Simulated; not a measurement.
# ReBr6K2, PBE: a self-consistent calculation at fixed positions

Program: an electronic-structure code (development build), plane waves with its own PAW datasets. The cell matches entry 4124686 of the Crystallography Open Database, at 0.981 times its volume per atom.

## Input

Lengths are in Å, energies in eV and positions fractional. Keys for the starting density, mixing and convergence are left out.

```yaml
crystal:
  lattice:
    - [0.0, 5.188661, 5.188661]
    - [5.188661, 0.0, 5.188661]
    - [5.188661, 5.188661, 0.0]
  atoms:
    - { symbol: Re, position: [0.0, 0.0, 0.0] }
    - { symbol: Br, position: [0.761, 0.239, 0.239] }
    - { symbol: Br, position: [0.239, 0.761, 0.239] }
    - { symbol: Br, position: [0.239, 0.761, 0.761] }
    - { symbol: Br, position: [0.761, 0.239, 0.761] }
    - { symbol: Br, position: [0.239, 0.239, 0.761] }
    - { symbol: Br, position: [0.761, 0.761, 0.239] }
    - { symbol: K, position: [0.25, 0.25, 0.25] }
    - { symbol: K, position: [0.75, 0.75, 0.75] }
kpoints:
  mp_grid: { grid: [3, 3, 3], shift: [0.0, 0.0, 0.0] }
magnetization:
  spin_polarized: false
scf:
  occupations: { method: fermi_dirac }
  lower_state_search: "off"
hamiltonian:
  pseudopotentials: { kind: paw }
  xc: pbe
basis:
  ecutwfc: 420
```

## Result

- Free energy: -30650.9770 eV per cell, -3405.6641 eV per atom (its zero depends on the PAW datasets)
- Energy extrapolated to zero smearing: -30650.8394 eV per cell
- Valence electrons: 75
- k-points at the start of the run: 4
- Spin: not polarised

Electrons near each atom are the smooth valence density's integral over a sphere (radii in Å: Re 1.40, Br 1.40, K 1.40). The spheres may overlap, only waves up to 11 Å⁻¹ are summed, and the values aren't ionic charges.

| Atom | Electrons |
|---|---|
| Re 1 | 13.62 |
| Br 2 | 6.13 |
| Br 3 | 6.13 |
| Br 4 | 6.13 |
| Br 5 | 6.13 |
| Br 6 | 6.13 |
| Br 7 | 6.13 |
| K 8 | 7.78 |
| K 9 | 7.78 |

Long-wave Fourier components of the smooth valence density, as its integral over the cell times exp(-iG·r), in electrons:

| h k l | d, Å | Re | Im |
|---|---|---|---|
| 0 0 1 | 5.991 | 14.9 | 0.00 |
| 0 1 0 | 5.991 | 14.9 | 0.00 |
| 1 0 0 | 5.991 | 14.9 | 0.00 |
| 1 1 1 | 5.991 | 14.9 | 0.00 |
| 0 1 1 | 5.189 | 8.42 | 0.00 |
| 1 0 1 | 5.189 | 8.42 | 0.00 |
| 1 1 0 | 5.189 | 8.42 | 0.00 |
| 0 1 -1 | 3.669 | 13.8 | 0.00 |
| 1 0 -1 | 3.669 | 13.8 | 0.00 |
| 1 1 2 | 3.669 | 13.8 | 0.00 |
| 1 -1 0 | 3.669 | 13.8 | 0.00 |
| 1 2 1 | 3.669 | 13.8 | 0.00 |
| 2 1 1 | 3.669 | 13.8 | 0.00 |
| 0 1 2 | 3.129 | 8.09 | 0.00 |

This state isn't known to be the ground state.
